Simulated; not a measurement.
# YRu2Ge2, PBE: a self-consistent calculation at fixed positions

Program: an electronic-structure code (development build), plane waves with its own PAW datasets. The cell is strained, with displaced atoms. It was generated, and needn't be a real material.

## Input

Lengths are in Å, energies in eV and positions fractional. Keys for the starting density, mixing and convergence are left out.

```yaml
crystal:
  lattice:
    - [0.052441, 4.343366, -0.025161]
    - [4.326832, 0.052441, 0.030975]
    - [2.153577, 2.227194, -4.904597]
  atoms:
    - { symbol: "Y", position: [0.002338, 0.997285, 0.016126] }
    - { symbol: Ru, position: [0.744575, 0.257289, 0.488618] }
    - { symbol: Ru, position: [0.240995, 0.760247, 0.496297] }
    - { symbol: Ge, position: [0.365327, 0.372287, 0.269854] }
    - { symbol: Ge, position: [0.660583, 0.632485, 0.716171] }
kpoints:
  mp_grid: { grid: [5, 5, 4], shift: [0.0, 0.5, 0.5] }
magnetization:
  spin_polarized: false
scf:
  occupations: { method: fermi_dirac }
  lower_state_search: "off"
hamiltonian:
  pseudopotentials: { kind: paw }
  xc: pbe
basis:
  ecutwfc: 420
```

## Result

- Free energy: -24198.9550 eV per cell, -4839.7910 eV per atom (its zero depends on the PAW datasets)
- Energy extrapolated to zero smearing: -24198.9185 eV per cell
- Valence electrons: 71
- k-points at the start of the run: 50
- Spin: not polarised

Electrons near each atom are the smooth valence density's integral over a sphere (radii in Å: Y 1.40, Ru 1.40, Ge 1.40). The spheres may overlap, only waves up to 11 Å⁻¹ are summed, and the values aren't ionic charges.

| Atom | Electrons |
|---|---|
| Y 1 | 8.73 |
| Ru 2 | 15.35 |
| Ru 3 | 15.37 |
| Ge 4 | 13.44 |
| Ge 5 | 13.45 |

Long-wave Fourier components of the smooth valence density, as its integral over the cell times exp(-iG·r), in electrons:

| h k l | d, Å | Re | Im |
|---|---|---|---|
| 0 0 1 | 4.907 | -22.4 | -2.24 |
| 1 0 1 | 3.989 | -8.15 | -0.21 |
| 0 1 0 | 3.980 | -8.12 | 0.34 |
| 1 0 0 | 3.953 | -6.14 | 0.98 |
| 0 1 1 | 3.937 | -7.38 | -0.96 |
| 1 1 1 | 3.102 | 5.07 | -2.35 |
| 1 -1 0 | 3.028 | 5.08 | -3.45 |
| 1 0 2 | 2.628 | 18.5 | -0.95 |
| 0 1 -1 | 2.628 | 19.5 | -0.38 |
| 1 1 0 | 2.625 | 18.2 | 0.15 |
| 1 1 2 | 2.620 | 18.2 | 0.61 |
| 1 -1 1 | 2.599 | 19.7 | 1.94 |
| 1 0 -1 | 2.598 | 19.3 | -1.59 |
| 0 1 2 | 2.591 | 20.8 | 0.38 |

This state isn't known to be the ground state.
